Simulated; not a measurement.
# H8Ru2Mg4, r2SCAN: a self-consistent calculation at fixed positions

Program: an electronic-structure code (development build), plane waves with its own PAW datasets. The cell is strained, with displaced atoms. It was generated, and needn't be a real material.

## Input

Lengths are in Å, energies in eV and positions fractional. Keys for the starting density, mixing and convergence are left out.

```yaml
crystal:
  lattice:
    - [3.467991, 4.151685, -0.007701]
    - [3.469295, -4.152771, 0.00082]
    - [0.004738, 0.004886, -4.771158]
  atoms:
    - { symbol: H, position: [0.274841, 0.714579, 0.536217] }
    - { symbol: H, position: [0.730488, 0.283285, 0.004595] }
    - { symbol: H, position: [0.711794, 0.267433, 0.4847] }
    - { symbol: H, position: [0.264697, 0.706869, 0.995346] }
    - { symbol: Ru, position: [0.155197, 0.87749, 0.760021] }
    - { symbol: Ru, position: [0.861985, 0.127318, 0.241335] }
    - { symbol: H, position: [0.865135, 0.661141, 0.751396] }
    - { symbol: H, position: [0.138049, 0.340115, 0.257798] }
    - { symbol: H, position: [0.657928, 0.885601, 0.246824] }
    - { symbol: H, position: [0.338994, 0.090046, 0.762183] }
    - { symbol: Mg, position: [0.660829, 0.955743, 0.732644] }
    - { symbol: Mg, position: [0.347892, 0.070721, 0.277294] }
    - { symbol: Mg, position: [0.929599, 0.663794, 0.248763] }
    - { symbol: Mg, position: [0.075541, 0.36131, 0.751287] }
kpoints:
  mp_grid: { grid: [4, 4, 4], shift: [0.5, 0.0, 0.0] }
magnetization:
  spin_polarized: false
scf:
  occupations: { method: fermi_dirac }
  lower_state_search: "off"
hamiltonian:
  pseudopotentials: { kind: paw }
  xc: r2scan
basis:
  ecutwfc: 500
```

## Result

- Free energy: -19618.8279 eV per cell, -1401.3449 eV per atom (its zero depends on the PAW datasets)
- Energy extrapolated to zero smearing: -19618.8278 eV per cell
- Valence electrons: 80
- k-points at the start of the run: 32
- Spin: not polarised

Electrons near each atom are the smooth valence density's integral over a sphere (radii in Å: H 0.66, Ru 1.40, Mg 1.40). The spheres may overlap, only waves up to 11 Å⁻¹ are summed, and the values aren't ionic charges.

| Atom | Electrons |
|---|---|
| H 1 | 0.74 |
| H 2 | 0.72 |
| H 3 | 0.72 |
| H 4 | 0.72 |
| Ru 5 | 16.00 |
| Ru 6 | 15.80 |
| H 7 | 0.69 |
| H 8 | 0.71 |
| H 9 | 0.79 |
| H 10 | 0.95 |
| Mg 11 | 9.19 |
| Mg 12 | 9.16 |
| Mg 13 | 9.08 |
| Mg 14 | 9.05 |

Long-wave Fourier components of the smooth valence density, as the integral over the cell of the density times exp(-iG·r), in electrons:

| h k l | d, Å | Re | Im |
|---|---|---|---|
| 0 1 0 | 5.325 | 25.3 | -0.74 |
| 1 0 0 | 5.323 | 22.1 | -0.93 |
| 0 0 1 | 4.771 | -0.57 | 0.20 |
| 1 -1 0 | 4.152 | -12.1 | -0.20 |
| 1 0 1 | 3.558 | 14.4 | -0.53 |
| 0 1 1 | 3.554 | -10.5 | 0.22 |
| 0 1 -1 | 3.553 | 8.18 | 0.62 |
| 1 0 -1 | 3.548 | -10.1 | 1.00 |
| 1 1 0 | 3.469 | -3.61 | 1.17 |
| 1 -1 1 | 3.135 | -5.33 | -2.36 |
| 1 -1 -1 | 3.129 | 5.77 | 3.00 |
| 1 1 1 | 2.808 | 3.88 | 0.08 |
| 1 1 -1 | 2.803 | 1.13 | -0.23 |
| 0 2 0 | 2.662 | 3.21 | -1.14 |

This state isn't known to be the ground state.
